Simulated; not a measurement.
# Nd4Ta4O16, PBE: a self-consistent calculation at fixed positions

Program: an electronic-structure code (development build), plane waves with its own PAW datasets. The cell is a slab in vacuum. It was generated, and needn't be a real material.

## Input

Lengths are in Å, energies in eV and positions fractional. Keys for the starting density, mixing and convergence are left out.

```yaml
crystal:
  lattice:
    - [5.380025, 0.0, 0.0]
    - [2.405488, 6.019722, 0.0]
    - [0.0, 0.0, 25.33116791]
  atoms:
    - { symbol: Nd, position: [0.012447, 0.392563, 0.40006764] }
    - { symbol: Nd, position: [0.788261, 0.724776, 0.58062891] }
    - { symbol: Nd, position: [0.711979, 0.997333, 0.44472327] }
    - { symbol: Nd, position: [0.456285, 0.341213, 0.62238007] }
    - { symbol: Ta, position: [0.367639, 0.618451, 0.48708347] }
    - { symbol: Ta, position: [0.134712, 0.953231, 0.664445] }
    - { symbol: Ta, position: [0.355167, 0.771243, 0.36039128] }
    - { symbol: Ta, position: [0.106637, 0.10711, 0.54031644] }
    - { symbol: O, position: [0.273997, 0.467356, 0.33646326] }
    - { symbol: O, position: [0.045257, 0.79452, 0.5105055] }
    - { symbol: O, position: [0.609681, 0.653441, 0.4371447] }
    - { symbol: O, position: [0.370702, 0.985441, 0.6130464] }
    - { symbol: O, position: [0.699472, 0.58836, 0.335555] }
    - { symbol: O, position: [0.44927, 0.932253, 0.51606937] }
    - { symbol: O, position: [0.095758, 0.744973, 0.41097938] }
    - { symbol: O, position: [0.869439, 0.079067, 0.59252158] }
    - { symbol: O, position: [0.360136, 0.028806, 0.38586698] }
    - { symbol: O, position: [0.120086, 0.364186, 0.56235988] }
    - { symbol: O, position: [0.943049, 0.191318, 0.47853058] }
    - { symbol: O, position: [0.675526, 0.556037, 0.65764325] }
    - { symbol: O, position: [0.352163, 0.361102, 0.46434776] }
    - { symbol: O, position: [0.124385, 0.691796, 0.64197616] }
    - { symbol: O, position: [0.776025, 0.177399, 0.37058896] }
    - { symbol: O, position: [0.542537, 0.513933, 0.5466525] }
kpoints:
  mp_grid: { grid: [4, 3, 1], shift: [0.5, 0.5, 0.0] }
magnetization:
  spin_polarized: false
scf:
  occupations: { method: cold, width: 0.029 }
  lower_state_search: "off"
hamiltonian:
  pseudopotentials: { kind: paw }
  xc: pbe
efield:
  axis: 3
  dipole_correction: true
  amplitude: -0.003
basis:
  ecutwfc: 420
```

## Result

- Free energy: -78143.5622 eV per cell, -3255.9818 eV per atom (its zero depends on the PAW datasets)
- Energy extrapolated to zero smearing: -78143.5608 eV per cell
- Valence electrons: 204
- k-points at the start of the run: 6
- Spin: not polarised

Electrons near each atom are the smooth valence density's integral over a sphere (radii in Å: Nd 1.40, Ta 1.40, O 0.95). The spheres may overlap, only waves up to 11 Å⁻¹ are summed, and the values aren't ionic charges.

| Atom | Electrons |
|---|---|
| Nd 1 | 11.54 |
| Nd 2 | 11.60 |
| Nd 3 | 11.64 |
| Nd 4 | 11.61 |
| Ta 5 | 12.92 |
| Ta 6 | 11.57 |
| Ta 7 | 11.80 |
| Ta 8 | 12.76 |
| O 9 | 5.45 |
| O 10 | 5.91 |
| O 11 | 5.79 |
| O 12 | 5.78 |
| O 13 | 5.63 |
| O 14 | 5.83 |
| O 15 | 5.78 |
| O 16 | 5.80 |
| O 17 | 5.81 |
| O 18 | 5.86 |
| O 19 | 5.87 |
| O 20 | 5.49 |
| O 21 | 5.82 |
| O 22 | 5.79 |
| O 23 | 5.46 |
| O 24 | 5.87 |

Long-wave Fourier components of the smooth valence density, as its integral over the cell times exp(-iG·r), in electrons:

| h k l | d, Å | Re | Im |
|---|---|---|---|
| 0 0 1 | 25.331 | -163 | 2.47 |
| 0 0 2 | 12.666 | 69.6 | -2.09 |
| 0 0 3 | 8.444 | 13.0 | -0.22 |
| 0 0 4 | 6.333 | -41.6 | 1.40 |
| 0 1 0 | 6.020 | -0.51 | 14.1 |
| 0 1 1 | 5.857 | -0.61 | 0.40 |
| 0 1 -1 | 5.857 | -2.75 | -19.0 |
| 0 1 2 | 5.437 | 3.71 | -9.62 |
| 0 1 -2 | 5.437 | 8.09 | 9.08 |
| 0 0 5 | 5.066 | 21.4 | -0.25 |
| 1 0 0 | 4.996 | -1.14 | -16.8 |
| 0 1 3 | 4.902 | -4.26 | 5.67 |
| 0 1 -3 | 4.902 | -10.3 | 4.90 |
| 1 0 1 | 4.902 | 2.00 | 17.0 |

This state isn't known to be the ground state.
